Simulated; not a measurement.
# ReBr6K2, r2SCAN: a self-consistent calculation at fixed positions

Program: an electronic-structure code (development build), plane waves with its own PAW datasets. The cell is a slab in vacuum. It was generated, and needn't be a real material.

## Input

Lengths are in Å, energies in eV and positions fractional. Keys for the starting density, mixing and convergence are left out.

```yaml
crystal:
  lattice:
    - [7.466679, 0.0, 0.0]
    - [4.013399, -6.417556, 0.0]
    - [0.0, 0.0, 20.13304444]
  atoms:
    - { symbol: Re, position: [0.165202, 0.152094, 0.49939438] }
    - { symbol: Br, position: [0.49843, 0.994132, 0.57407393] }
    - { symbol: Br, position: [0.986259, 0.525118, 0.57780851] }
    - { symbol: Br, position: [0.848581, 0.311885, 0.42219149] }
    - { symbol: Br, position: [0.327532, 0.854979, 0.43819725] }
    - { symbol: Br, position: [0.374128, 0.317046, 0.43680577] }
    - { symbol: Br, position: [0.016217, 0.994751, 0.57164771] }
    - { symbol: K, position: [0.507934, 0.471861, 0.56972578] }
    - { symbol: K, position: [0.876854, 0.824659, 0.44403026] }
kpoints:
  mp_grid: { grid: [3, 3, 1], shift: [0.0, 0.5, 0.0] }
magnetization:
  spin_polarized: true
scf:
  occupations: { method: fermi_dirac }
hamiltonian:
  pseudopotentials: { kind: paw }
  xc: r2scan
efield:
  axis: 3
  dipole_correction: true
  amplitude: -0.118
basis:
  ecutwfc: 500
```

## Result

- Free energy: -30732.2169 eV per cell, -3414.6908 eV per atom (its zero depends on the PAW datasets)
- Energy extrapolated to zero smearing: -30732.2168 eV per cell
- Valence electrons: 75
- k-points at the start of the run: 5
- Spin: collinear
- Total spin moment of the cell: about 3.0 μB

Electrons near each atom are the smooth valence density's integral over a sphere (radii in Å: Re 1.40, Br 1.40, K 1.40). The spheres may overlap, only waves up to 11 Å⁻¹ are summed, and the values aren't ionic charges. The spin moments are the program's own, from other spheres that don't overlap.

| Atom | Electrons | Spin moment, μB |
|---|---|---|
| Re 1 | 13.39 | 1.73 |
| Br 2 | 6.11 | 0.02 |
| Br 3 | 6.06 | 0.01 |
| Br 4 | 6.11 | 0.05 |
| Br 5 | 6.30 | 0.08 |
| Br 6 | 6.07 | 0.01 |
| Br 7 | 6.15 | 0.04 |
| K 8 | 7.78 | 0.00 |
| K 9 | 7.79 | 0.00 |

Long-wave Fourier components of the smooth valence density, as the integral over the cell of the density times exp(-iG·r), in electrons:

| h k l | d, Å | Re | Im |
|---|---|---|---|
| 0 0 1 | 20.133 | -68.2 | 1.52 |
| 0 0 2 | 10.066 | 50.1 | -2.12 |
| 0 0 3 | 6.711 | -26.8 | 1.37 |
| 1 1 0 | 6.575 | -2.71 | -8.63 |
| 0 1 0 | 6.418 | 8.18 | -9.99 |
| 1 0 0 | 6.331 | 6.73 | -10.1 |
| 1 1 1 | 6.250 | 2.74 | 7.86 |
| 1 1 -1 | 6.250 | 2.88 | 8.91 |
| 0 1 1 | 6.114 | -8.86 | 8.25 |
| 0 1 -1 | 6.114 | -7.46 | 10.7 |
| 1 0 1 | 6.039 | -6.15 | 8.74 |
| 1 0 -1 | 6.039 | -6.77 | 11.4 |
| 1 1 2 | 5.505 | -3.32 | -7.38 |
| 1 1 -2 | 5.505 | -2.93 | -8.26 |

This state isn't known to be the ground state.
